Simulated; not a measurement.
# CoCl2F2H4, PBE +U: a self-consistent calculation at fixed positions

Program: an electronic-structure code (development build), plane waves with its own PAW datasets. The cell is a known structure type with other elements put in, at an estimated volume. It was generated, and needn't be a real material.

## Input

Lengths are in Å, energies in eV and positions fractional. Keys for the starting density, mixing and convergence are left out.

```yaml
crystal:
  lattice:
    - [3.67131543, 4.32892187, 0.0]
    - [3.67131543, -4.32892187, 0.0]
    - [0.48022754, 0.0, -3.59912064]
  atoms:
    - { symbol: Co, position: [0.0, 0.0, 0.0], spin: -1.0 }
    - { symbol: Cl, position: [0.2385, 0.2385, 0.4384] }
    - { symbol: Cl, position: [0.7615, 0.7615, 0.5616] }
    - { symbol: F, position: [0.2396, 0.7604, 0.0] }
    - { symbol: F, position: [0.7604, 0.2396, 0.0] }
    - { symbol: H, position: [0.399, 0.781, 0.861] }
    - { symbol: H, position: [0.219, 0.601, 0.139] }
    - { symbol: H, position: [0.601, 0.219, 0.139] }
    - { symbol: H, position: [0.781, 0.399, 0.861] }
kpoints:
  mp_grid: { grid: [3, 3, 5], shift: [0.5, 0.5, 0.5] }
magnetization:
  spin_polarized: true
scf:
  occupations: { method: fermi_dirac }
  lower_state_search: "off"
hamiltonian:
  pseudopotentials: { kind: paw }
  xc: pbe
  hubbard: { projectors: atomic, sites: [{ species: Co, l: d, u_eff: 1.28 }] }
total_charge: 1
basis:
  ecutwfc: 420
```

## Result

- Free energy: -8965.8234 eV per cell, -996.2026 eV per atom (its zero depends on the PAW datasets)
- Valence electrons: 48
- Spin: collinear
- Total spin moment of the cell: about -2.0 μB

Electrons near each atom are the smooth valence density's integral over a sphere (radii in Å: Co 1.39, Cl 1.28, F 0.96, H 0.66). The spheres may overlap, only waves up to 11 Å⁻¹ are summed, and the values aren't ionic charges. The spin moments are the program's own, from other spheres that don't overlap.

| Atom | Electrons | Spin moment, μB |
|---|---|---|
| Co 1 | 16.28 | -1.81 |
| Cl 2 | 6.15 | -0.02 |
| Cl 3 | 6.15 | -0.02 |
| F 4 | 6.90 | -0.01 |
| F 5 | 6.90 | -0.01 |
| H 6 | 0.93 | 0.00 |
| H 7 | 0.93 | 0.00 |
| H 8 | 0.93 | 0.00 |
| H 9 | 0.93 | 0.00 |

Eigenvalues of the Hubbard occupation matrices (spin up; spin down):

- Co 1 3d: 0.08 0.12 0.92 0.96 0.98; 0.98 0.98 0.99 0.99 0.99

Long-wave Fourier components of the smooth valence density, as its integral over the cell times exp(-iG·r), in electrons:

| h k l | d, Å | Re | Im |
|---|---|---|---|
| 0 1 0 | 5.571 | 16.1 | 0.00 |
| 1 0 0 | 5.571 | 16.1 | 0.00 |
| 1 -1 0 | 4.329 | 10.9 | 0.00 |
| 1 1 0 | 3.639 | 17.4 | 0.00 |
| 0 0 1 | 3.599 | 18.3 | 0.00 |
| 0 1 1 | 3.173 | 9.65 | 0.00 |
| 1 0 1 | 3.173 | 9.65 | 0.00 |
| 0 1 -1 | 2.893 | 15.1 | 0.00 |
| 1 0 -1 | 2.893 | 15.1 | 0.00 |
| 0 2 0 | 2.786 | -4.71 | 0.00 |
| 2 0 0 | 2.786 | -4.71 | 0.00 |
| 1 -1 1 | 2.768 | -4.44 | 0.00 |
| 1 -1 -1 | 2.768 | -4.44 | 0.00 |
| 1 1 1 | 2.747 | 28.8 | 0.00 |

This state isn't known to be the ground state.
